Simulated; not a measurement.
# CsF3V, PBE: a self-consistent calculation at fixed positions

Program: an electronic-structure code (development build), plane waves with its own PAW datasets. The cell is a known structure type with other elements put in, then strained and with its atoms displaced. It was generated, and needn't be a real material.

## Input

Lengths are in Å, energies in eV and positions fractional. Keys for the starting density, mixing and convergence are left out.

```yaml
crystal:
  lattice:
    - [4.07681, -0.044189, -0.097442]
    - [-0.044189, 4.332336, 0.070947]
    - [-0.097442, 0.070947, 4.328307]
  atoms:
    - { symbol: Cs, position: [0.003595, 0.940956, 0.998632] }
    - { symbol: F, position: [0.490283, 0.520969, 0.965285] }
    - { symbol: F, position: [0.994124, 0.486909, 0.502982] }
    - { symbol: F, position: [0.511761, 0.002676, 0.47594] }
    - { symbol: V, position: [0.464857, 0.534396, 0.515416] }
kpoints:
  mp_grid: { grid: [5, 4, 4], shift: [0.0, 0.0, 0.0] }
magnetization:
  spin_polarized: false
scf:
  occupations: { method: fermi_dirac }
  lower_state_search: "off"
hamiltonian:
  pseudopotentials: { kind: paw }
  xc: pbe
basis:
  ecutwfc: 420
```

## Result

- Free energy: -11010.6917 eV per cell, -2202.1383 eV per atom (its zero depends on the PAW datasets)
- Energy extrapolated to zero smearing: -11010.5659 eV per cell
- Valence electrons: 43
- k-points at the start of the run: 42
- Spin: not polarised

Electrons near each atom are the smooth valence density's integral over a sphere (radii in Å: Cs 1.40, F 0.96, V 1.40). The spheres may overlap, only waves up to 11 Å⁻¹ are summed, and the values aren't ionic charges.

| Atom | Electrons |
|---|---|
| Cs 1 | 6.77 |
| F 2 | 6.73 |
| F 3 | 6.74 |
| F 4 | 6.71 |
| V 5 | 12.38 |

Long-wave Fourier components of the smooth valence density, as its integral over the cell times exp(-iG·r), in electrons:

| h k l | d, Å | Re | Im |
|---|---|---|---|
| 0 1 0 | 4.330 | -11.3 | 4.26 |
| 0 0 1 | 4.323 | -11.3 | 1.57 |
| 1 0 0 | 4.073 | -11.0 | -1.97 |
| 0 1 1 | 3.110 | 5.57 | -2.37 |
| 1 0 -1 | 3.035 | 5.49 | 1.89 |
| 0 1 -1 | 3.011 | 6.01 | 3.43 |
| 1 -1 0 | 2.997 | 4.72 | 4.03 |
| 1 1 0 | 2.938 | 5.57 | 0.47 |
| 1 0 1 | 2.899 | 5.69 | -0.20 |
| 1 -1 -1 | 2.530 | 10.2 | -5.85 |
| 1 1 -1 | 2.443 | 8.54 | -2.04 |
| 1 1 1 | 2.417 | 8.72 | 2.73 |
| 1 -1 1 | 2.401 | 8.67 | -0.93 |
| 0 2 0 | 2.165 | 19.3 | -2.55 |

This state isn't known to be the ground state.
